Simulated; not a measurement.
# Ag2Zn2, r2SCAN: a self-consistent calculation at fixed positions

Program: an electronic-structure code (development build), plane waves with its own PAW datasets. The cell is strained, with displaced atoms. It was generated, and needn't be a real material.

## Input

Lengths are in Å, energies in eV and positions fractional. Keys for the starting density, mixing and convergence are left out.

```yaml
crystal:
  lattice:
    - [6.483629, -0.098666, -0.068012]
    - [-0.049333, 3.255504, -0.055866]
    - [-0.034006, -0.055866, 3.189923]
  atoms:
    - { symbol: Ag, position: [0.96342, 0.907509, 0.073829] }
    - { symbol: Ag, position: [0.425289, 0.06304, 0.078959] }
    - { symbol: Zn, position: [0.231354, 0.457675, 0.377675] }
    - { symbol: Zn, position: [0.746165, 0.500208, 0.447195] }
kpoints:
  mp_grid: { grid: [3, 6, 6], shift: [0.5, 0.5, 0.0] }
magnetization:
  spin_polarized: false
scf:
  occupations: { method: fermi_dirac }
  lower_state_search: "off"
hamiltonian:
  pseudopotentials: { kind: paw }
  xc: r2scan
basis:
  ecutwfc: 500
```

## Result

- Free energy: -21857.1928 eV per cell, -5464.2982 eV per atom (its zero depends on the PAW datasets)
- Energy extrapolated to zero smearing: -21857.1766 eV per cell
- Valence electrons: 62
- k-points at the start of the run: 54
- Spin: not polarised

Electrons near each atom are the smooth valence density's integral over a sphere (radii in Å: Ag 1.40, Zn 1.40). The spheres may overlap, only waves up to 11 Å⁻¹ are summed, and the values aren't ionic charges.

| Atom | Electrons |
|---|---|
| Ag 1 | 18.29 |
| Ag 2 | 18.39 |
| Zn 3 | 11.86 |
| Zn 4 | 11.29 |

Long-wave Fourier components of the smooth valence density, as its integral over the cell times exp(-iG·r), in electrons:

| h k l | d, Å | Re | Im |
|---|---|---|---|
| 1 0 0 | 6.480 | 2.43 | -3.80 |
| 0 1 0 | 3.253 | 6.16 | -0.13 |
| 2 0 0 | 3.240 | 2.44 | 14.2 |
| 0 0 1 | 3.188 | 8.85 | -21.2 |
| 1 -1 0 | 2.944 | 5.12 | -13.9 |
| 1 0 -1 | 2.886 | 4.99 | -3.56 |
| 1 1 0 | 2.872 | -6.69 | 7.41 |
| 1 0 1 | 2.836 | -3.82 | -4.98 |
| 2 -1 0 | 2.332 | 26.6 | 8.65 |
| 0 1 -1 | 2.318 | 27.9 | 3.82 |
| 2 0 -1 | 2.298 | 20.1 | 12.0 |
| 2 1 0 | 2.261 | 26.3 | 17.1 |
| 2 0 1 | 2.248 | 28.6 | 12.6 |
| 0 1 1 | 2.238 | 25.6 | 1.90 |

This state isn't known to be the ground state.
